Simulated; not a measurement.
# Sr3Ag6As6, a composed functional: a self-consistent calculation at fixed positions

Program: an electronic-structure code (development build), plane waves with its own PAW datasets. The cell is a slab in vacuum. It was generated, and needn't be a real material.

## Input

Lengths are in Å, energies in eV and positions fractional. Keys for the starting density, mixing and convergence are left out.

```yaml
crystal:
  lattice:
    - [4.955857, 0.0, 0.0]
    - [0.259273, -4.3615, 0.0]
    - [0.0, 0.0, 26.90506]
  atoms:
    - { symbol: Sr, position: [0.188534, 0.228452, 0.071195] }
    - { symbol: Sr, position: [0.713271, 0.756134, 0.268266] }
    - { symbol: Sr, position: [0.198698, 0.268304, 0.463775] }
    - { symbol: Ag, position: [0.691967, 0.216709, 0.169703] }
    - { symbol: Ag, position: [0.204375, 0.76115, 0.369835] }
    - { symbol: Ag, position: [0.725612, 0.274222, 0.560029] }
    - { symbol: Ag, position: [0.189502, 0.703036, 0.16944] }
    - { symbol: Ag, position: [0.69401, 0.258731, 0.367027] }
    - { symbol: Ag, position: [0.214151, 0.7919, 0.567536] }
    - { symbol: As, position: [0.673249, 0.699528, 0.120468] }
    - { symbol: As, position: [0.212196, 0.214659, 0.315083] }
    - { symbol: As, position: [0.736956, 0.768713, 0.51219] }
    - { symbol: As, position: [0.695795, 0.678587, 0.028846] }
    - { symbol: As, position: [0.166211, 0.2086, 0.221947] }
    - { symbol: As, position: [0.727651, 0.768497, 0.419814] }
kpoints:
  mp_grid: { grid: [4, 4, 1], shift: [0.5, 0.5, 0.0] }
magnetization:
  spin_polarized: false
scf:
  occupations: { method: cold, width: 0.1051 }
  lower_state_search: "off"
hamiltonian:
  pseudopotentials: { kind: paw }
  xc: { exchange: r2scan, correlation: pbe }
basis:
  ecutwfc: 500
```

## Result

- Free energy: -85473.7302 eV per cell, -5698.2487 eV per atom (its zero depends on the PAW datasets)
- Energy extrapolated to zero smearing: -85473.7266 eV per cell
- Valence electrons: 234
- k-points at the start of the run: 8
- Spin: not polarised

Electrons near each atom are the smooth valence density's integral over a sphere (radii in Å: Sr 1.40, Ag 1.40, As 1.40). The spheres may overlap, only waves up to 11 Å⁻¹ are summed, and the values aren't ionic charges.

| Atom | Electrons |
|---|---|
| Sr 1 | 7.94 |
| Sr 2 | 7.96 |
| Sr 3 | 7.96 |
| Ag 4 | 18.14 |
| Ag 5 | 18.12 |
| Ag 6 | 18.05 |
| Ag 7 | 18.13 |
| Ag 8 | 18.11 |
| Ag 9 | 17.88 |
| As 10 | 14.18 |
| As 11 | 14.16 |
| As 12 | 14.16 |
| As 13 | 13.90 |
| As 14 | 14.15 |
| As 15 | 14.17 |

Long-wave Fourier components of the smooth valence density, as its integral over the cell times exp(-iG·r), in electrons:

| h k l | d, Å | Re | Im |
|---|---|---|---|
| 0 0 1 | 26.905 | -49.6 | -110 |
| 0 0 2 | 13.453 | 21.3 | -26.2 |
| 0 0 3 | 8.968 | -27.8 | -4.63 |
| 0 0 4 | 6.726 | -26.5 | -21.4 |
| 0 0 5 | 5.381 | 33.9 | 58.3 |
| 1 0 0 | 4.947 | 0.07 | 19.0 |
| 1 0 1 | 4.866 | -9.94 | -3.22 |
| 1 0 -1 | 4.866 | -1.75 | 1.48 |
| 1 0 2 | 4.643 | -0.58 | 36.1 |
| 1 0 -2 | 4.643 | -16.2 | 31.3 |
| 0 0 6 | 4.484 | 12.1 | -52.7 |
| 0 1 0 | 4.362 | 0.55 | 16.2 |
| 1 0 3 | 4.332 | 18.9 | -1.21 |
| 1 0 -3 | 4.332 | -22.7 | -22.6 |

This state isn't known to be the ground state.
